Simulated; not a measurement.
# N2, r2SCAN: a self-consistent calculation at fixed positions

Program: an electronic-structure code (development build), plane waves with its own PAW datasets. The system is an isolated atom, molecule or cluster in a periodic box.

## Input

Lengths are in Å, energies in eV and positions fractional. Keys for the starting density, mixing and convergence are left out.

```yaml
crystal:
  lattice:
    - [11.155801, 0.0, 0.0]
    - [0.0, 11.155801, 0.0]
    - [0.0, 0.0, 11.155801]
  atoms:
    - { symbol: "N", position: [0.5, 0.5, 0.447001124], spin: 1.0 }
    - { symbol: "N", position: [0.5, 0.5, 0.552998876], spin: 1.0 }
kpoints:
  mp_grid: { grid: [1, 1, 1], shift: [0.0, 0.0, 0.0] }
magnetization:
  spin_polarized: true
scf:
  occupations: { method: fermi_dirac }
hamiltonian:
  pseudopotentials: { kind: paw }
  xc: r2scan
basis:
  ecutwfc: 500
```

## Result

- Free energy: -769.1342 eV per cell, -384.5671 eV per atom (its zero depends on the PAW datasets)
- Energy extrapolated to zero smearing: -769.1342 eV per cell
- Valence electrons: 10
- k-points at the start of the run: 1
- Spin: collinear, with every site's spin moment under 0.01 μB

Electrons near each atom are the smooth valence density's integral over a sphere (radii in Å: N 1.02). The spheres may overlap, only waves up to 11 Å⁻¹ are summed, and the values aren't ionic charges.

| Atom | Electrons |
|---|---|
| N 1 | 5.23 |
| N 2 | 5.23 |

Long-wave Fourier components of the smooth valence density, as its integral over the cell times exp(-iG·r), in electrons:

| h k l | d, Å | Re | Im |
|---|---|---|---|
| 0 0 1 | 11.156 | -9.10 | 0.00 |
| 0 1 0 | 11.156 | -9.67 | 0.00 |
| 1 0 0 | 11.156 | -9.67 | 0.00 |
| 0 1 1 | 7.888 | 8.80 | 0.00 |
| 0 1 -1 | 7.888 | 8.80 | 0.00 |
| 1 0 1 | 7.888 | 8.80 | 0.00 |
| 1 0 -1 | 7.888 | 8.80 | 0.00 |
| 1 1 0 | 7.888 | 9.35 | 0.00 |
| 1 -1 0 | 7.888 | 9.35 | 0.00 |
| 1 1 1 | 6.441 | -8.51 | 0.00 |
| 1 1 -1 | 6.441 | -8.51 | 0.00 |
| 1 -1 1 | 6.441 | -8.51 | 0.00 |
| 1 -1 -1 | 6.441 | -8.51 | 0.00 |
| 0 0 2 | 5.578 | 6.77 | 0.00 |

This state isn't known to be the ground state.
